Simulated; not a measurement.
# P4Si4, r2SCAN: a self-consistent calculation at fixed positions

Program: an electronic-structure code (development build), plane waves with its own PAW datasets. The cell is a known structure type with other elements put in, at an estimated volume. It was generated, and needn't be a real material.

## Input

Lengths are in Å, energies in eV and positions fractional. Keys for the starting density, mixing and convergence are left out.

```yaml
crystal:
  lattice:
    - [5.015886, 0.0, 0.0]
    - [0.0, 6.800467, 0.0]
    - [0.0, 0.0, 3.645892]
  atoms:
    - { symbol: P, position: [0.115, 0.175, 0.25] }
    - { symbol: P, position: [0.885, 0.825, 0.75] }
    - { symbol: P, position: [0.615, 0.325, 0.25] }
    - { symbol: P, position: [0.385, 0.675, 0.75] }
    - { symbol: Si, position: [0.7, 0.87, 0.25] }
    - { symbol: Si, position: [0.3, 0.13, 0.75] }
    - { symbol: Si, position: [0.2, 0.63, 0.25] }
    - { symbol: Si, position: [0.8, 0.37, 0.75] }
kpoints:
  mp_grid: { grid: [4, 3, 5], shift: [0.0, 0.5, 0.5] }
magnetization:
  spin_polarized: false
scf:
  occupations: { method: fermi_dirac }
  lower_state_search: "off"
hamiltonian:
  pseudopotentials: { kind: paw }
  xc: r2scan
basis:
  ecutwfc: 500
```

## Result

- Free energy: -5584.0919 eV per cell, -698.0115 eV per atom (its zero depends on the PAW datasets)
- Energy extrapolated to zero smearing: -5584.0230 eV per cell
- Valence electrons: 36
- k-points at the start of the run: 18
- Spin: not polarised

Electrons near each atom are the smooth valence density's integral over a sphere (radii in Å: P 1.39, Si 1.40). The spheres may overlap, only waves up to 11 Å⁻¹ are summed, and the values aren't ionic charges.

| Atom | Electrons |
|---|---|
| P 1 | 4.99 |
| P 2 | 4.99 |
| P 3 | 4.99 |
| P 4 | 4.99 |
| Si 5 | 3.77 |
| Si 6 | 3.77 |
| Si 7 | 3.77 |
| Si 8 | 3.77 |

Long-wave Fourier components of the smooth valence density, as its integral over the cell times exp(-iG·r), in electrons:

| h k l | d, Å | Re | Im |
|---|---|---|---|
| 1 1 0 | 4.037 | 2.20 | 0.00 |
| 1 -1 0 | 4.037 | 2.20 | 0.00 |
| 0 2 0 | 3.400 | -5.54 | 0.00 |
| 0 1 1 | 3.213 | -3.61 | 0.00 |
| 0 1 -1 | 3.213 | 3.61 | 0.00 |
| 1 2 0 | 2.814 | -6.63 | 0.00 |
| 1 -2 0 | 2.814 | 6.63 | 0.00 |
| 1 1 1 | 2.706 | 0.17 | 0.00 |
| 1 1 -1 | 2.706 | -0.17 | 0.00 |
| 1 -1 1 | 2.706 | 0.17 | 0.00 |
| 1 -1 -1 | 2.706 | -0.17 | 0.00 |
| 2 0 0 | 2.508 | -1.49 | 0.00 |
| 2 1 0 | 2.353 | -2.61 | 0.00 |
| 2 -1 0 | 2.353 | 2.61 | 0.00 |

This state isn't known to be the ground state.
